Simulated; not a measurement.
# TmSi2Rh2, revPBE: a self-consistent calculation at fixed positions

Program: an electronic-structure code (development build), plane waves with its own PAW datasets. The cell is a known structure type with other elements put in, at an estimated volume. It was generated, and needn't be a real material.

## Input

Lengths are in Å, energies in eV and positions fractional. Keys for the starting density, mixing and convergence are left out.

```yaml
crystal:
  lattice:
    - [0.0, 4.131696, 0.0]
    - [4.131696, 0.0, 0.0]
    - [2.065848, 2.065848, -4.722024]
  atoms:
    - { symbol: Tm, position: [0.0, 0.0, 0.0] }
    - { symbol: Si, position: [0.375, 0.375, 0.25] }
    - { symbol: Si, position: [0.625, 0.625, 0.75] }
    - { symbol: Rh, position: [0.75, 0.25, 0.5] }
    - { symbol: Rh, position: [0.25, 0.75, 0.5] }
kpoints:
  mp_grid: { grid: [5, 5, 4], shift: [0.5, 0.5, 0.5] }
magnetization:
  spin_polarized: false
scf:
  occupations: { method: fermi_dirac }
  lower_state_search: "off"
hamiltonian:
  pseudopotentials: { kind: paw }
  xc: revpbe
basis:
  ecutwfc: 420
```

## Result

- Free energy: -27017.3422 eV per cell, -5403.4684 eV per atom (its zero depends on the PAW datasets)
- Energy extrapolated to zero smearing: -27017.1296 eV per cell
- Valence electrons: 65
- k-points at the start of the run: 30
- Spin: not polarised

Electrons near each atom are the smooth valence density's integral over a sphere (radii in Å: Tm 1.40, Si 1.40, Rh 1.40). The spheres may overlap, only waves up to 11 Å⁻¹ are summed, and the values aren't ionic charges.

| Atom | Electrons |
|---|---|
| Tm 1 | 20.87 |
| Si 2 | 4.01 |
| Si 3 | 4.01 |
| Rh 4 | 16.63 |
| Rh 5 | 16.63 |

Long-wave Fourier components of the smooth valence density, as its integral over the cell times exp(-iG·r), in electrons:

| h k l | d, Å | Re | Im |
|---|---|---|---|
| 0 0 1 | 4.722 | -8.67 | 0.00 |
| 0 1 0 | 3.785 | 15.2 | 0.00 |
| 0 1 1 | 3.785 | 15.2 | 0.00 |
| 1 0 0 | 3.785 | 15.2 | 0.00 |
| 1 0 1 | 3.785 | 15.2 | 0.00 |
| 1 1 1 | 2.922 | -3.47 | 0.00 |
| 1 -1 0 | 2.922 | -3.47 | 0.00 |
| 0 1 2 | 2.504 | 14.8 | 0.00 |
| 0 1 -1 | 2.504 | 14.8 | 0.00 |
| 1 0 2 | 2.504 | 14.8 | 0.00 |
| 1 0 -1 | 2.504 | 14.8 | 0.00 |
| 1 1 0 | 2.485 | 31.7 | 0.00 |
| 1 1 2 | 2.485 | 31.7 | 0.00 |
| 1 -1 1 | 2.485 | 31.7 | 0.00 |

This state isn't known to be the ground state.
